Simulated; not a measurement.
# Rb2Cl6Ca2, r2SCAN: a self-consistent calculation at fixed positions

Program: an electronic-structure code (development build), plane waves with its own PAW datasets. The cell is a known structure type with other elements put in, at an estimated volume. It was generated, and needn't be a real material.

## Input

Lengths are in Å, energies in eV and positions fractional. Keys for the starting density, mixing and convergence are left out.

```yaml
crystal:
  lattice:
    - [7.26123, 0.0, 0.0]
    - [-3.630615, 6.288413, 0.0]
    - [0.0, 0.0, 6.166043]
  atoms:
    - { symbol: Rb, position: [0.3333, 0.6667, 0.75] }
    - { symbol: Rb, position: [0.6666, 0.3333, 0.25] }
    - { symbol: Cl, position: [0.1566, 0.8434, 0.25] }
    - { symbol: Cl, position: [0.3132, 0.1566, 0.75] }
    - { symbol: Cl, position: [0.1566, 0.3132, 0.25] }
    - { symbol: Cl, position: [0.8434, 0.1566, 0.75] }
    - { symbol: Cl, position: [0.6868, 0.8434, 0.25] }
    - { symbol: Cl, position: [0.8434, 0.6868, 0.75] }
    - { symbol: Ca, position: [0.0, 0.0, 0.0] }
    - { symbol: Ca, position: [0.0, 0.0, 0.5] }
kpoints:
  mp_grid: { grid: [3, 3, 3], shift: [0.0, 0.0, 0.5] }
magnetization:
  spin_polarized: false
scf:
  occupations: { method: fermi_dirac }
  lower_state_search: "off"
hamiltonian:
  pseudopotentials: { kind: paw }
  xc: r2scan
basis:
  ecutwfc: 500
```

## Result

- Free energy: -16723.9016 eV per cell, -1672.3902 eV per atom (its zero depends on the PAW datasets)
- Energy extrapolated to zero smearing: -16723.9016 eV per cell
- Valence electrons: 80
- k-points at the start of the run: 8
- Spin: not polarised

Electrons near each atom are the smooth valence density's integral over a sphere (radii in Å: Rb 1.40, Cl 1.28, Ca 1.40). The spheres may overlap, only waves up to 11 Å⁻¹ are summed, and the values aren't ionic charges.

| Atom | Electrons |
|---|---|
| Rb 1 | 7.43 |
| Rb 2 | 7.43 |
| Cl 3 | 6.33 |
| Cl 4 | 6.33 |
| Cl 5 | 6.33 |
| Cl 6 | 6.33 |
| Cl 7 | 6.33 |
| Cl 8 | 6.33 |
| Ca 9 | 8.88 |
| Ca 10 | 8.88 |

Long-wave Fourier components of the smooth valence density, as its integral over the cell times exp(-iG·r), in electrons:

| h k l | d, Å | Re | Im |
|---|---|---|---|
| 0 1 0 | 6.288 | 18.4 | 0.00 |
| 1 0 0 | 6.288 | 18.4 | 0.00 |
| 1 -1 0 | 6.288 | 18.4 | 0.00 |
| 0 1 1 | 4.403 | -2.58 | 0.00 |
| 0 1 -1 | 4.403 | 2.58 | 0.00 |
| 1 0 1 | 4.403 | 2.57 | 0.00 |
| 1 0 -1 | 4.403 | -2.57 | 0.00 |
| 1 -1 1 | 4.403 | -2.57 | 0.00 |
| 1 -1 -1 | 4.403 | 2.57 | 0.00 |
| 1 1 0 | 3.631 | 14.6 | 0.00 |
| 1 -2 0 | 3.631 | 14.6 | 0.00 |
| 2 -1 0 | 3.631 | 14.6 | 0.01 |
| 0 2 0 | 3.144 | -3.82 | 0.00 |
| 2 0 0 | 3.144 | -3.81 | 0.00 |

This state isn't known to be the ground state.
